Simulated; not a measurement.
# MnO3Ca, PBE: a self-consistent calculation at fixed positions

Program: an electronic-structure code (development build), plane waves with its own PAW datasets. The cell is a known structure type with other elements put in, at an estimated volume. It was generated, and needn't be a real material.

## Input

Lengths are in Å, energies in eV and positions fractional. Keys for the starting density, mixing and convergence are left out.

```yaml
crystal:
  lattice:
    - [3.7606112, 0.0, 0.0]
    - [0.0, 3.7606112, 0.0]
    - [0.0, 0.0, 3.7606112]
  atoms:
    - { symbol: Mn, position: [0.0, 0.0, 0.0], spin: 3.0 }
    - { symbol: O, position: [0.5, 0.0, 0.0] }
    - { symbol: O, position: [0.0, 0.5, 0.0] }
    - { symbol: O, position: [0.0, 0.0, 0.5] }
    - { symbol: Ca, position: [0.5, 0.5, 0.5] }
kpoints:
  mp_grid: { grid: [5, 5, 5], shift: [0.0, 0.0, 0.0] }
magnetization:
  spin_polarized: true
scf:
  occupations: { method: fermi_dirac }
hamiltonian:
  pseudopotentials: { kind: paw }
  xc: pbe
basis:
  ecutwfc: 420
```

## Result

- Free energy: -7421.6529 eV per cell, -1484.3306 eV per atom (its zero depends on the PAW datasets)
- Energy extrapolated to zero smearing: -7421.6302 eV per cell
- Valence electrons: 43
- k-points at the start of the run: 10
- Spin: collinear
- Total spin moment of the cell: about 3.0 μB

Electrons near each atom are the smooth valence density's integral over a sphere (radii in Å: Mn 1.40, O 0.95, Ca 1.40). The spheres may overlap, only waves up to 11 Å⁻¹ are summed, and the values aren't ionic charges. The spin moments are the program's own, from other spheres that don't overlap.

| Atom | Electrons | Spin moment, μB |
|---|---|---|
| Mn 1 | 16.04 | 2.34 |
| O 2 | 5.73 | 0.08 |
| O 3 | 5.73 | 0.08 |
| O 4 | 5.73 | 0.08 |
| Ca 5 | 8.41 | 0.01 |

Long-wave Fourier components of the smooth valence density, as its integral over the cell times exp(-iG·r), in electrons:

| h k l | d, Å | Re | Im |
|---|---|---|---|
| 0 0 1 | 3.761 | 9.85 | 0.00 |
| 0 1 0 | 3.761 | 9.85 | 0.00 |
| 1 0 0 | 3.761 | 9.85 | 0.00 |
| 0 1 1 | 2.659 | 10.3 | 0.00 |
| 0 1 -1 | 2.659 | 10.3 | 0.00 |
| 1 0 1 | 2.659 | 10.3 | 0.00 |
| 1 0 -1 | 2.659 | 10.3 | 0.00 |
| 1 1 0 | 2.659 | 10.3 | 0.00 |
| 1 -1 0 | 2.659 | 10.3 | 0.00 |
| 1 1 1 | 2.171 | -6.07 | 0.00 |
| 1 1 -1 | 2.171 | -6.07 | 0.00 |
| 1 -1 1 | 2.171 | -6.07 | 0.00 |
| 1 -1 -1 | 2.171 | -6.07 | 0.00 |
| 0 0 2 | 1.880 | 18.4 | 0.00 |

This state isn't known to be the ground state.
